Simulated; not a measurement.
# Ga2Pt3, revPBE0: a self-consistent calculation at fixed positions

Program: an electronic-structure code (development build), plane waves with its own PAW datasets. The system is an isolated atom, molecule or cluster in a periodic box.

## Input

Lengths are in Å, energies in eV and positions fractional. Keys for the starting density, mixing and convergence are left out.

```yaml
crystal:
  lattice:
    - [14.03378, 0.0, 0.0]
    - [0.0, 14.927135, 0.0]
    - [0.0, 0.0, 14.87364]
  atoms:
    - { symbol: Ga, position: [0.55391313, 0.468157805, 0.541752973] }
    - { symbol: Pt, position: [0.549750047, 0.614640479, 0.613254489] }
    - { symbol: Pt, position: [0.590109469, 0.492491682, 0.396425396] }
    - { symbol: Pt, position: [0.409890531, 0.385359521, 0.546022875] }
    - { symbol: Ga, position: [0.453113928, 0.403937333, 0.386745511] }
kpoints:
  mp_grid: { grid: [1, 1, 1], shift: [0, 0, 0] }
magnetization:
  spin_polarized: false
scf:
  occupations: { method: fermi_dirac }
hamiltonian:
  pseudopotentials: { kind: paw }
  xc: revpbe0
basis:
  ecutwfc: 420
```

## Result

- Free energy: -45155.5161 eV per cell, -9031.1032 eV per atom (its zero depends on the PAW datasets)
- Valence electrons: 80
- k-points at the start of the run: 1
- Spin: not polarised

Electrons near each atom are the smooth valence density's integral over a sphere (radii in Å: Ga 1.40, Pt 1.40). The spheres may overlap, only waves up to 11 Å⁻¹ are summed, and the values aren't ionic charges.

| Atom | Electrons |
|---|---|
| Ga 1 | 12.33 |
| Pt 2 | 16.77 |
| Pt 3 | 17.01 |
| Pt 4 | 16.91 |
| Ga 5 | 11.94 |

Long-wave Fourier components of the smooth valence density, as its integral over the cell times exp(-iG·r), in electrons:

| h k l | d, Å | Re | Im |
|---|---|---|---|
| 0 1 0 | 14.927 | -67.1 | -10.6 |
| 0 0 1 | 14.874 | -66.2 | 0.88 |
| 1 0 0 | 14.034 | -70.5 | 5.95 |
| 0 1 1 | 10.536 | 47.0 | 12.4 |
| 0 1 -1 | 10.536 | 64.2 | 8.93 |
| 1 1 0 | 10.225 | 48.8 | 1.23 |
| 1 -1 0 | 10.225 | 69.4 | -15.9 |
| 1 0 1 | 10.207 | 59.6 | -5.07 |
| 1 0 -1 | 10.207 | 56.9 | -2.44 |
| 1 1 1 | 8.426 | -33.8 | -7.21 |
| 1 1 -1 | 8.426 | -46.6 | 0.17 |
| 1 -1 1 | 8.426 | -67.8 | 15.7 |
| 1 -1 -1 | 8.426 | -47.4 | 12.3 |
| 0 2 0 | 7.464 | 36.2 | 17.4 |

This state isn't known to be the ground state.
